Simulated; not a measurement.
# Ca4Cl4Ge4, LDA: a self-consistent calculation at fixed positions

Program: an electronic-structure code (development build), plane waves with its own PAW datasets. The cell is a known structure type with other elements put in, at an estimated volume. It was generated, and needn't be a real material.

## Input

Lengths are in Å, energies in eV and positions fractional. Keys for the starting density, mixing and convergence are left out.

```yaml
crystal:
  lattice:
    - [4.44704, 0.0, 0.0]
    - [-2.22352, 3.851252, 0.0]
    - [0.0, 0.0, 18.22497]
  atoms:
    - { symbol: Ca, position: [0.0, 0.0, 0.25] }
    - { symbol: Ca, position: [0.0, 0.0, 0.75] }
    - { symbol: Cl, position: [0.3333, 0.6667, 0.1467] }
    - { symbol: Cl, position: [0.6666, 0.3333, 0.6467] }
    - { symbol: Cl, position: [0.3333, 0.6667, 0.3533] }
    - { symbol: Cl, position: [0.6667, 0.3334, 0.8533] }
    - { symbol: Ge, position: [0.3333, 0.6667, 0.6145] }
    - { symbol: Ge, position: [0.6666, 0.3333, 0.1145] }
    - { symbol: Ge, position: [0.3333, 0.6667, 0.8855] }
    - { symbol: Ge, position: [0.6667, 0.3334, 0.3855] }
    - { symbol: Ca, position: [0.0, 0.0, 0.0] }
    - { symbol: Ca, position: [0.0, 0.0, 0.5] }
kpoints:
  mp_grid: { grid: [5, 5, 1], shift: [0.0, 0.0, 0.5] }
magnetization:
  spin_polarized: false
scf:
  occupations: { method: fermi_dirac, width: 0.0918 }
  lower_state_search: "off"
hamiltonian:
  pseudopotentials: { kind: paw }
  xc: lda
basis:
  ecutwfc: 420
```

## Result

- Free energy: -28133.7420 eV per cell, -2344.4785 eV per atom (its zero depends on the PAW datasets)
- Energy extrapolated to zero smearing: -28133.5828 eV per cell
- Valence electrons: 124
- k-points at the start of the run: 9
- Spin: not polarised

Electrons near each atom are the smooth valence density's integral over a sphere (radii in Å: Ca 1.40, Cl 1.28, Ge 1.40). The spheres may overlap, only waves up to 11 Å⁻¹ are summed, and the values aren't ionic charges.

| Atom | Electrons |
|---|---|
| Ca 1 | 8.30 |
| Ca 2 | 8.30 |
| Cl 3 | 6.17 |
| Cl 4 | 6.17 |
| Cl 5 | 6.17 |
| Cl 6 | 6.17 |
| Ge 7 | 12.73 |
| Ge 8 | 12.73 |
| Ge 9 | 12.73 |
| Ge 10 | 12.73 |
| Ca 11 | 8.35 |
| Ca 12 | 8.35 |

Long-wave Fourier components of the smooth valence density, as its integral over the cell times exp(-iG·r), in electrons:

| h k l | d, Å | Re | Im |
|---|---|---|---|
| 0 0 2 | 9.113 | 0.07 | 0.00 |
| 0 0 4 | 4.556 | -33.2 | 0.00 |
| 0 1 0 | 3.851 | -4.52 | 0.00 |
| 1 0 0 | 3.851 | -4.52 | 0.00 |
| 1 -1 0 | 3.851 | -4.53 | -0.01 |
| 0 1 1 | 3.768 | -12.5 | 0.00 |
| 0 1 -1 | 3.768 | 12.5 | 0.00 |
| 1 0 1 | 3.768 | 12.5 | 0.00 |
| 1 0 -1 | 3.768 | -12.5 | 0.00 |
| 1 -1 1 | 3.768 | -12.5 | 0.00 |
| 1 -1 -1 | 3.768 | 12.5 | 0.00 |
| 0 1 2 | 3.547 | -0.46 | -0.01 |
| 0 1 -2 | 3.547 | -0.46 | 0.01 |
| 1 0 2 | 3.547 | -0.46 | 0.01 |

This state isn't known to be the ground state.
